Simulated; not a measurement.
# Sb4Ni4Sm2, PBE: a self-consistent calculation at fixed positions

Program: an electronic-structure code (development build), plane waves with its own PAW datasets. The cell is strained, with displaced atoms. It was generated, and needn't be a real material.

## Input

Lengths are in Å, energies in eV and positions fractional. Keys for the starting density, mixing and convergence are left out.

```yaml
crystal:
  lattice:
    - [-2.143706, 6.514781, 4.950537]
    - [4.421673, 0.027332, 0.022706]
    - [2.19837, 2.227772, -5.000006]
  atoms:
    - { symbol: Sb, position: [0.189187, 0.426949, 0.420936] }
    - { symbol: Sb, position: [0.673339, 0.404855, 0.932628] }
    - { symbol: Sb, position: [0.326507, 0.634591, 0.044775] }
    - { symbol: Sb, position: [0.812991, 0.615699, 0.552663] }
    - { symbol: Ni, position: [0.389131, 0.213327, 0.908251] }
    - { symbol: Ni, position: [0.90353, 0.19711, 0.404689] }
    - { symbol: Ni, position: [0.133872, 0.730928, 0.626835] }
    - { symbol: Ni, position: [0.621512, 0.789295, 0.120893] }
    - { symbol: Sm, position: [0.021003, 0.0151, 0.009582] }
    - { symbol: Sm, position: [0.486152, 0.966317, 0.516309] }
kpoints:
  mp_grid: { grid: [3, 5, 4], shift: [0.0, 0.5, 0.0] }
magnetization:
  spin_polarized: false
scf:
  occupations: { method: fermi_dirac }
  lower_state_search: "off"
hamiltonian:
  pseudopotentials: { kind: paw }
  xc: pbe
basis:
  ecutwfc: 420
```

## Result

- Free energy: -65780.7524 eV per cell, -6578.0752 eV per atom (its zero depends on the PAW datasets)
- Energy extrapolated to zero smearing: -65779.8992 eV per cell
- Valence electrons: 164
- k-points at the start of the run: 31
- Spin: not polarised

Electrons near each atom are the smooth valence density's integral over a sphere (radii in Å: Sb 1.40, Ni 1.38, Sm 1.40). The spheres may overlap, only waves up to 11 Å⁻¹ are summed, and the values aren't ionic charges.

| Atom | Electrons |
|---|---|
| Sb 1 | 13.52 |
| Sb 2 | 13.44 |
| Sb 3 | 13.57 |
| Sb 4 | 13.43 |
| Ni 5 | 18.00 |
| Ni 6 | 17.79 |
| Ni 7 | 17.88 |
| Ni 8 | 17.90 |
| Sm 9 | 13.70 |
| Sm 10 | 13.73 |

Long-wave Fourier components of the smooth valence density, as its integral over the cell times exp(-iG·r), in electrons:

| h k l | d, Å | Re | Im |
|---|---|---|---|
| 1 0 0 | 7.976 | -2.38 | -5.40 |
| 0 0 1 | 5.330 | 1.24 | 0.43 |
| 1 0 -1 | 4.998 | -42.5 | 0.35 |
| 0 1 0 | 4.059 | -2.04 | 6.42 |
| 1 -1 -1 | 4.028 | -10.6 | -0.98 |
| 1 0 1 | 4.022 | -19.6 | -2.97 |
| 2 0 0 | 3.988 | 0.50 | -1.88 |
| 0 1 1 | 3.886 | 3.27 | -8.05 |
| 1 -1 0 | 3.863 | -2.91 | 6.41 |
| 2 0 -1 | 3.621 | 1.81 | -2.10 |
| 1 1 0 | 3.414 | -0.41 | -1.76 |
| 2 -1 -1 | 3.361 | 1.35 | -7.95 |
| 1 1 1 | 3.128 | -1.65 | 0.63 |
| 2 -1 0 | 3.089 | 2.70 | 16.1 |

This state isn't known to be the ground state.
